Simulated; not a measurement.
# Ni2LiGe, a composed functional: a self-consistent calculation at fixed positions

Program: an electronic-structure code (development build), plane waves with its own PAW datasets. The cell is a known structure type with other elements put in, at an estimated volume. It was generated, and needn't be a real material.

## Input

Lengths are in Å, energies in eV and positions fractional. Keys for the starting density, mixing and convergence are left out.

```yaml
crystal:
  lattice:
    - [0.0, 2.880719, 2.880719]
    - [2.880719, 0.0, 2.880719]
    - [2.880719, 2.880719, 0.0]
  atoms:
    - { symbol: Ni, position: [0.25, 0.25, 0.25] }
    - { symbol: Ni, position: [0.75, 0.75, 0.75] }
    - { symbol: Li, position: [0.5, 0.5, 0.5] }
    - { symbol: Ge, position: [0.0, 0.0, 0.0] }
kpoints:
  mp_grid: { grid: [5, 5, 5], shift: [0.0, 0.0, 0.0] }
magnetization:
  spin_polarized: false
scf:
  occupations: { method: cold, width: 0.0108 }
  lower_state_search: "off"
hamiltonian:
  pseudopotentials: { kind: paw }
  xc: { exchange: slater, correlation: lyp }
basis:
  ecutwfc: 420
```

## Result

- Free energy: -15867.3201 eV per cell, -3966.8300 eV per atom (its zero depends on the PAW datasets)
- Energy extrapolated to zero smearing: -15867.3200 eV per cell
- Valence electrons: 53
- k-points at the start of the run: 10
- Spin: not polarised

Electrons near each atom are the smooth valence density's integral over a sphere (radii in Å: Ni 1.38, Li 1.40, Ge 1.40). The spheres may overlap, only waves up to 11 Å⁻¹ are summed, and the values aren't ionic charges.

| Atom | Electrons |
|---|---|
| Ni 1 | 17.61 |
| Ni 2 | 17.61 |
| Li 3 | 3.22 |
| Ge 4 | 13.16 |

Long-wave Fourier components of the smooth valence density, as its integral over the cell times exp(-iG·r), in electrons:

| h k l | d, Å | Re | Im |
|---|---|---|---|
| 0 0 1 | 3.326 | 8.18 | 0.00 |
| 0 1 0 | 3.326 | 8.18 | 0.00 |
| 1 0 0 | 3.326 | 8.18 | 0.00 |
| 1 1 1 | 3.326 | 8.18 | 0.00 |
| 0 1 1 | 2.881 | -15.4 | 0.00 |
| 1 0 1 | 2.881 | -15.4 | 0.00 |
| 1 1 0 | 2.881 | -15.4 | 0.00 |
| 0 1 -1 | 2.037 | 30.1 | 0.00 |
| 1 0 -1 | 2.037 | 30.1 | 0.00 |
| 1 1 2 | 2.037 | 30.1 | 0.00 |
| 1 -1 0 | 2.037 | 30.1 | 0.00 |
| 1 2 1 | 2.037 | 30.1 | 0.00 |
| 2 1 1 | 2.037 | 30.1 | 0.00 |
| 0 1 2 | 1.737 | 5.07 | 0.00 |

This state isn't known to be the ground state.
